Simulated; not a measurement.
# CoSe4GeCu2, a composed functional: a self-consistent calculation at fixed positions

Program: an electronic-structure code (development build), plane waves with its own PAW datasets. The cell is a known structure type with other elements put in, at an estimated volume. It was generated, and needn't be a real material.

## Input

Lengths are in Å, energies in eV and positions fractional. Keys for the starting density, mixing and convergence are left out.

```yaml
crystal:
  lattice:
    - [0.0, 5.528203, 0.0]
    - [5.528203, 0.0, 0.0]
    - [2.764102, 2.764102, -5.518157]
  atoms:
    - { symbol: Co, position: [0.0, 0.0, 0.0] }
    - { symbol: Se, position: [0.3702, 0.3702, 0.7384] }
    - { symbol: Se, position: [0.6298, 0.1086, 0.2616] }
    - { symbol: Se, position: [0.8914, 0.8914, 0.7384] }
    - { symbol: Se, position: [0.1086, 0.6298, 0.2616] }
    - { symbol: Ge, position: [0.5, 0.5, 0.0] }
    - { symbol: Cu, position: [0.75, 0.25, 0.5] }
    - { symbol: Cu, position: [0.25, 0.75, 0.5] }
kpoints:
  mp_grid: { grid: [2, 2, 2], shift: [0, 0, 0] }
magnetization:
  spin_polarized: false
scf:
  occupations: { method: cold, width: 0.0158 }
hamiltonian:
  pseudopotentials: { kind: paw }
  xc:
    exchange: pbe
    correlation: pbe
    exx: { coeff: 0.49, omega: 0.138 }
basis:
  ecutwfc: 420
```

## Result

The hybrid ran on the mesh above. Its free energy and density were then corrected to a 4×4×3 mesh, by adding the change that a PBE run showed between the two meshes.

- Free energy: -44555.6705 eV per cell, -5569.4588 eV per atom (its zero depends on the PAW datasets)
- Valence electrons: 133
- k-points at the start of the run: 4
- Spin: not polarised

Electrons near each atom are the smooth valence density's integral over a sphere (radii in Å: Co 1.39, Se 1.40, Ge 1.40, Cu 1.40). The spheres may overlap, only waves up to 11 Å⁻¹ are summed, and the values aren't ionic charges.

| Atom | Electrons |
|---|---|
| Co 1 | 16.62 |
| Se 2 | 15.16 |
| Se 3 | 15.16 |
| Se 4 | 15.16 |
| Se 5 | 15.16 |
| Ge 6 | 12.77 |
| Cu 7 | 18.82 |
| Cu 8 | 18.82 |

Long-wave Fourier components of the smooth valence density, as its integral over the cell times exp(-iG·r), in electrons:

| h k l | d, Å | Re | Im |
|---|---|---|---|
| 0 0 1 | 5.518 | -11.4 | 0.00 |
| 0 1 0 | 4.943 | 5.72 | 0.00 |
| 0 1 1 | 4.943 | 5.72 | 0.00 |
| 1 0 0 | 4.943 | 5.72 | 0.00 |
| 1 0 1 | 4.943 | 5.72 | 0.00 |
| 1 1 1 | 3.909 | -7.32 | 0.00 |
| 1 -1 0 | 3.909 | -7.32 | 0.00 |
| 1 1 0 | 3.190 | 52.9 | 44.8 |
| 1 1 2 | 3.190 | 52.9 | -44.8 |
| 1 -1 1 | 3.190 | 53.0 | 44.8 |
| 1 -1 -1 | 3.190 | 53.0 | -44.8 |
| 0 1 2 | 3.063 | 0.86 | 0.00 |
| 0 1 -1 | 3.063 | 0.86 | 0.00 |
| 1 0 2 | 3.063 | 0.86 | 0.00 |

This state isn't known to be the ground state.
